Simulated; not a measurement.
# BrPtC7H4, PBE: a self-consistent calculation at fixed positions

Program: an electronic-structure code (development build), plane waves with its own PAW datasets. The cell is disordered. It was generated, and needn't be a real material.

## Input

Lengths are in Å, energies in eV and positions fractional. Keys for the starting density, mixing and convergence are left out.

```yaml
crystal:
  lattice:
    - [6.66804, -0.003997, 0.547449]
    - [0.25537, 5.098468, 0.467172]
    - [-0.123608, -0.484455, 5.350048]
  atoms:
    - { symbol: Br, position: [0.713495, 0.815102, 0.431871] }
    - { symbol: Pt, position: [0.157578, 0.63071, 0.62237] }
    - { symbol: C, position: [0.511309, 0.386624, 0.280779] }
    - { symbol: C, position: [0.365751, 0.114065, 0.602834] }
    - { symbol: C, position: [0.851627, 0.517382, 0.013272] }
    - { symbol: H, position: [0.188743, 0.337006, 0.044769] }
    - { symbol: H, position: [0.821593, 0.366063, 0.644601] }
    - { symbol: C, position: [0.385233, 0.969478, 0.156836] }
    - { symbol: C, position: [0.033387, 0.141219, 0.425047] }
    - { symbol: H, position: [0.486383, 0.804068, 0.799482] }
    - { symbol: H, position: [0.3949, 0.558248, 0.972532] }
    - { symbol: C, position: [0.967526, 0.977428, 0.015327] }
    - { symbol: C, position: [0.644849, 0.134288, 0.870361] }
kpoints:
  mp_grid: { grid: [3, 4, 4], shift: [0.0, 0.5, 0.5] }
magnetization:
  spin_polarized: false
scf:
  occupations: { method: fermi_dirac }
hamiltonian:
  pseudopotentials: { kind: paw }
  xc: pbe
basis:
  ecutwfc: 420
```

## Result

- Free energy: -17080.1830 eV per cell, -1313.8602 eV per atom (its zero depends on the PAW datasets)
- Energy extrapolated to zero smearing: -17080.0519 eV per cell
- Valence electrons: 57
- k-points at the start of the run: 24
- Spin: not polarised

Electrons near each atom are the smooth valence density's integral over a sphere (radii in Å: Br 1.40, Pt 1.40, C 1.06, H 0.66). The spheres may overlap, only waves up to 11 Å⁻¹ are summed, and the values aren't ionic charges.

| Atom | Electrons |
|---|---|
| Br 1 | 5.80 |
| Pt 2 | 16.38 |
| C 3 | 2.91 |
| C 4 | 2.94 |
| C 5 | 2.88 |
| H 6 | 0.41 |
| H 7 | 0.43 |
| C 8 | 2.90 |
| C 9 | 2.91 |
| H 10 | 0.43 |
| H 11 | 0.43 |
| C 12 | 2.89 |
| C 13 | 2.93 |

Long-wave Fourier components of the smooth valence density, as its integral over the cell times exp(-iG·r), in electrons:

| h k l | d, Å | Re | Im |
|---|---|---|---|
| 1 0 0 | 6.668 | 4.98 | -7.58 |
| 0 0 1 | 5.364 | -9.84 | 6.08 |
| 0 1 0 | 5.118 | -2.35 | 7.64 |
| 1 0 1 | 4.305 | 3.89 | 14.0 |
| 1 1 0 | 4.176 | -0.57 | 11.2 |
| 1 0 -1 | 4.065 | -10.7 | 2.89 |
| 1 -1 0 | 3.953 | -9.65 | -0.09 |
| 0 1 -1 | 3.709 | 9.25 | -1.22 |
| 0 1 1 | 3.697 | -0.89 | -11.9 |
| 1 1 1 | 3.351 | -8.03 | -5.57 |
| 2 0 0 | 3.334 | -2.31 | -7.21 |
| 1 1 -1 | 3.242 | 10.6 | -7.88 |
| 1 -1 1 | 3.241 | 1.66 | -15.6 |
| 1 -1 -1 | 3.127 | 4.96 | 8.67 |

This state isn't known to be the ground state.
